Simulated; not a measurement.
# NdTa, PBE: a self-consistent calculation at fixed positions

Program: an electronic-structure code (development build), plane waves with its own PAW datasets. The system is an isolated atom, molecule or cluster in a periodic box.

## Input

Lengths are in Å, energies in eV and positions fractional. Keys for the starting density, mixing and convergence are left out.

```yaml
crystal:
  lattice:
    - [12.572648, 0.0, 0.0]
    - [0.0, 11.197867, 0.0]
    - [0.0, 0.0, 16.121479]
  atoms:
    - { symbol: Nd, position: [0.448223763, 0.517586044, 0.649091329], spin: 4.0 }
    - { symbol: Ta, position: [0.551776237, 0.482413956, 0.350908671], spin: -3.0 }
kpoints:
  mp_grid: { grid: [1, 1, 1], shift: [0.0, 0.0, 0.0] }
magnetization:
  spin_polarized: true
scf:
  occupations: { method: fermi_dirac }
hamiltonian:
  pseudopotentials: { kind: paw }
  xc: pbe
basis:
  ecutwfc: 420
```

## Result

- Free energy: -17252.6039 eV per cell, -8626.3019 eV per atom (its zero depends on the PAW datasets)
- Energy extrapolated to zero smearing: -17252.4805 eV per cell
- Valence electrons: 27
- k-points at the start of the run: 1
- Spin: collinear
- Total spin moment of the cell: about 0.8 μB

Electrons near each atom are the smooth valence density's integral over a sphere (radii in Å: Nd 1.40, Ta 1.40). The spheres may overlap, only waves up to 11 Å⁻¹ are summed, and the values aren't ionic charges. The spin moments are the program's own, from other spheres that don't overlap.

| Atom | Electrons | Spin moment, μB |
|---|---|---|
| Nd 1 | 11.44 | 4.00 |
| Ta 2 | 10.77 | -3.11 |

Long-wave Fourier components of the smooth valence density, as its integral over the cell times exp(-iG·r), in electrons:

| h k l | d, Å | Re | Im |
|---|---|---|---|
| 0 0 1 | 16.122 | -15.5 | 0.50 |
| 1 0 0 | 12.573 | -24.2 | -0.18 |
| 0 1 0 | 11.198 | -25.0 | 0.06 |
| 1 0 1 | 9.914 | 20.3 | -0.30 |
| 1 0 -1 | 9.914 | 7.55 | 0.47 |
| 0 1 1 | 9.197 | 12.2 | -0.41 |
| 0 1 -1 | 9.197 | 16.5 | 0.36 |
| 1 1 0 | 8.362 | 23.4 | 0.10 |
| 1 -1 0 | 8.362 | 21.7 | 0.19 |
| 0 0 2 | 8.061 | -7.00 | -0.38 |
| 1 1 1 | 7.423 | -17.4 | 0.28 |
| 1 1 -1 | 7.423 | -9.48 | -0.37 |
| 1 -1 1 | 7.423 | -20.4 | 0.20 |
| 1 -1 -1 | 7.423 | -4.62 | -0.39 |

This state isn't known to be the ground state.
